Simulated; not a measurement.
# Rb2IrBr6, r2SCAN: a self-consistent calculation at fixed positions

Program: an electronic-structure code (development build), plane waves with its own PAW datasets. The cell is a known structure type with other elements put in, at an estimated volume. It was generated, and needn't be a real material.

## Input

Lengths are in Å, energies in eV and positions fractional. Keys for the starting density, mixing and convergence are left out.

```yaml
crystal:
  lattice:
    - [0.0, 5.23611199, 5.23611199]
    - [5.23611199, 0.0, 5.23611199]
    - [5.23611199, 5.23611199, 0.0]
  atoms:
    - { symbol: Rb, position: [0.25, 0.25, 0.25] }
    - { symbol: Rb, position: [0.75, 0.75, 0.75] }
    - { symbol: Ir, position: [0.0, 0.0, 0.0] }
    - { symbol: Br, position: [0.76, 0.24, 0.24] }
    - { symbol: Br, position: [0.24, 0.76, 0.24] }
    - { symbol: Br, position: [0.24, 0.76, 0.76] }
    - { symbol: Br, position: [0.76, 0.24, 0.76] }
    - { symbol: Br, position: [0.24, 0.24, 0.76] }
    - { symbol: Br, position: [0.76, 0.76, 0.24] }
kpoints:
  mp_grid: { grid: [3, 3, 3], shift: [0.0, 0.0, 0.0] }
magnetization:
  spin_polarized: false
scf:
  occupations: { method: fermi_dirac }
  lower_state_search: "off"
hamiltonian:
  pseudopotentials: { kind: paw }
  xc: r2scan
basis:
  ecutwfc: 500
```

## Result

- Free energy: -35272.0819 eV per cell, -3919.1202 eV per atom (its zero depends on the PAW datasets)
- Energy extrapolated to zero smearing: -35271.9727 eV per cell
- Valence electrons: 77
- k-points at the start of the run: 4
- Spin: not polarised

Electrons near each atom are the smooth valence density's integral over a sphere (radii in Å: Rb 1.40, Ir 1.40, Br 1.40). The spheres may overlap, only waves up to 11 Å⁻¹ are summed, and the values aren't ionic charges.

| Atom | Electrons |
|---|---|
| Rb 1 | 7.44 |
| Rb 2 | 7.44 |
| Ir 3 | 15.83 |
| Br 4 | 6.10 |
| Br 5 | 6.10 |
| Br 6 | 6.10 |
| Br 7 | 6.10 |
| Br 8 | 6.10 |
| Br 9 | 6.10 |

Long-wave Fourier components of the smooth valence density, as the integral over the cell of the density times exp(-iG·r), in electrons:

| h k l | d, Å | Re | Im |
|---|---|---|---|
| 0 0 1 | 6.046 | 16.8 | 0.00 |
| 0 1 0 | 6.046 | 16.8 | 0.00 |
| 1 0 0 | 6.046 | 16.8 | 0.00 |
| 1 1 1 | 6.046 | 16.8 | 0.00 |
| 0 1 1 | 5.236 | 11.2 | 0.00 |
| 1 0 1 | 5.236 | 11.2 | 0.00 |
| 1 1 0 | 5.236 | 11.2 | 0.00 |
| 0 1 -1 | 3.703 | 14.2 | 0.00 |
| 1 0 -1 | 3.703 | 14.2 | 0.00 |
| 1 1 2 | 3.703 | 14.2 | 0.00 |
| 1 -1 0 | 3.703 | 14.2 | 0.00 |
| 1 2 1 | 3.703 | 14.2 | 0.00 |
| 2 1 1 | 3.703 | 14.2 | 0.00 |
| 0 1 2 | 3.158 | 9.95 | 0.00 |

This state isn't known to be the ground state.
